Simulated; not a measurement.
# Cd2Pd6O8Si4Cu2Fe4, r2SCAN: a self-consistent calculation at fixed positions

Program: an electronic-structure code (development build), plane waves with its own PAW datasets. The cell is a stack of two films. It was generated, and needn't be a real material.

## Input

Lengths are in Å, energies in eV and positions fractional. Keys for the starting density, mixing and convergence are left out.

```yaml
crystal:
  lattice:
    - [5.406903, 0.034727, 0.044459]
    - [-0.040489, -6.287076, -0.21957]
    - [0.085567, 0.362452, 10.449912]
  atoms:
    - { symbol: Cd, position: [0.341183, 0.59452, 0.209851] }
    - { symbol: Cd, position: [0.828555, 0.096304, 0.494335] }
    - { symbol: Pd, position: [0.340954, 0.833167, 0.49226] }
    - { symbol: Pd, position: [0.07297, 0.099848, 0.212451] }
    - { symbol: Pd, position: [0.344334, 0.337722, 0.488478] }
    - { symbol: Pd, position: [0.586854, 0.089418, 0.215932] }
    - { symbol: Pd, position: [0.836531, 0.593628, 0.070088] }
    - { symbol: Pd, position: [0.819302, 0.582531, 0.353387] }
    - { symbol: O, position: [0.594116, 0.840311, 0.351641] }
    - { symbol: O, position: [0.094492, 0.835178, 0.069343] }
    - { symbol: O, position: [0.082057, 0.33917, 0.352369] }
    - { symbol: O, position: [0.585712, 0.334353, 0.070536] }
    - { symbol: O, position: [0.088154, 0.338136, 0.071983] }
    - { symbol: O, position: [0.577023, 0.350779, 0.353793] }
    - { symbol: O, position: [0.587523, 0.838304, 0.070247] }
    - { symbol: O, position: [0.09433, 0.834257, 0.356228] }
    - { symbol: Si, position: [0.90217, 0.10251, 0.871503] }
    - { symbol: Si, position: [0.407948, 0.49722, 0.860312] }
    - { symbol: Cu, position: [0.659947, 0.290006, 0.683496] }
    - { symbol: Cu, position: [0.150445, 0.295826, 0.677856] }
    - { symbol: Fe, position: [0.918511, 0.448492, 0.878707] }
    - { symbol: Fe, position: [0.412035, 0.145748, 0.86616] }
    - { symbol: Fe, position: [0.656652, 0.799287, 0.865689] }
    - { symbol: Fe, position: [0.154499, 0.809977, 0.868664] }
    - { symbol: Si, position: [0.919354, 0.672076, 0.678542] }
    - { symbol: Si, position: [0.409834, 0.935597, 0.674244] }
kpoints:
  mp_grid: { grid: [4, 3, 2], shift: [0.5, 0.5, 0.0] }
magnetization:
  spin_polarized: false
scf:
  occupations: { method: fermi_dirac }
  lower_state_search: "off"
hamiltonian:
  pseudopotentials: { kind: paw }
  xc: r2scan
basis:
  ecutwfc: 500
```

## Result

- Free energy: -96739.5680 eV per cell, -3720.7526 eV per atom (its zero depends on the PAW datasets)
- Energy extrapolated to zero smearing: -96739.2175 eV per cell
- Valence electrons: 314
- k-points at the start of the run: 12
- Spin: not polarised

Electrons near each atom are the smooth valence density's integral over a sphere (radii in Å: Cd 1.40, Pd 1.40, O 0.95, Si 1.40, Cu 1.40, Fe 1.40). The spheres may overlap, only waves up to 11 Å⁻¹ are summed, and the values aren't ionic charges.

| Atom | Electrons |
|---|---|
| Cd 1 | 18.49 |
| Cd 2 | 18.64 |
| Pd 3 | 17.79 |
| Pd 4 | 17.22 |
| Pd 5 | 17.66 |
| Pd 6 | 17.20 |
| Pd 7 | 17.61 |
| Pd 8 | 17.47 |
| O 9 | 5.66 |
| O 10 | 5.55 |
| O 11 | 5.64 |
| O 12 | 5.49 |
| O 13 | 5.50 |
| O 14 | 5.73 |
| O 15 | 5.55 |
| O 16 | 5.63 |
| Si 17 | 3.49 |
| Si 18 | 3.47 |
| Cu 19 | 18.70 |
| Cu 20 | 18.77 |
| Fe 21 | 16.14 |
| Fe 22 | 15.80 |
| Fe 23 | 15.97 |
| Fe 24 | 15.94 |
| Si 25 | 3.05 |
| Si 26 | 4.00 |

Long-wave Fourier components of the smooth valence density, as its integral over the cell times exp(-iG·r), in electrons:

| h k l | d, Å | Re | Im |
|---|---|---|---|
| 0 0 1 | 10.430 | -0.70 | -14.3 |
| 0 1 0 | 6.275 | -5.39 | -21.7 |
| 0 1 -1 | 5.550 | -31.3 | 28.2 |
| 1 0 0 | 5.406 | -2.03 | 2.89 |
| 0 1 1 | 5.220 | 12.4 | 31.2 |
| 0 0 2 | 5.215 | -11.0 | 21.2 |
| 1 0 1 | 4.831 | 12.6 | 11.4 |
| 1 0 -1 | 4.769 | 7.71 | 9.48 |
| 0 1 -2 | 4.155 | 36.0 | 14.6 |
| 1 -1 0 | 4.120 | -15.0 | -8.65 |
| 1 1 0 | 4.072 | -14.6 | -5.79 |
| 1 -1 1 | 3.910 | 5.90 | -35.4 |
| 0 1 2 | 3.881 | -30.6 | 21.5 |
| 1 1 -1 | 3.836 | -26.9 | 5.18 |

This state isn't known to be the ground state.
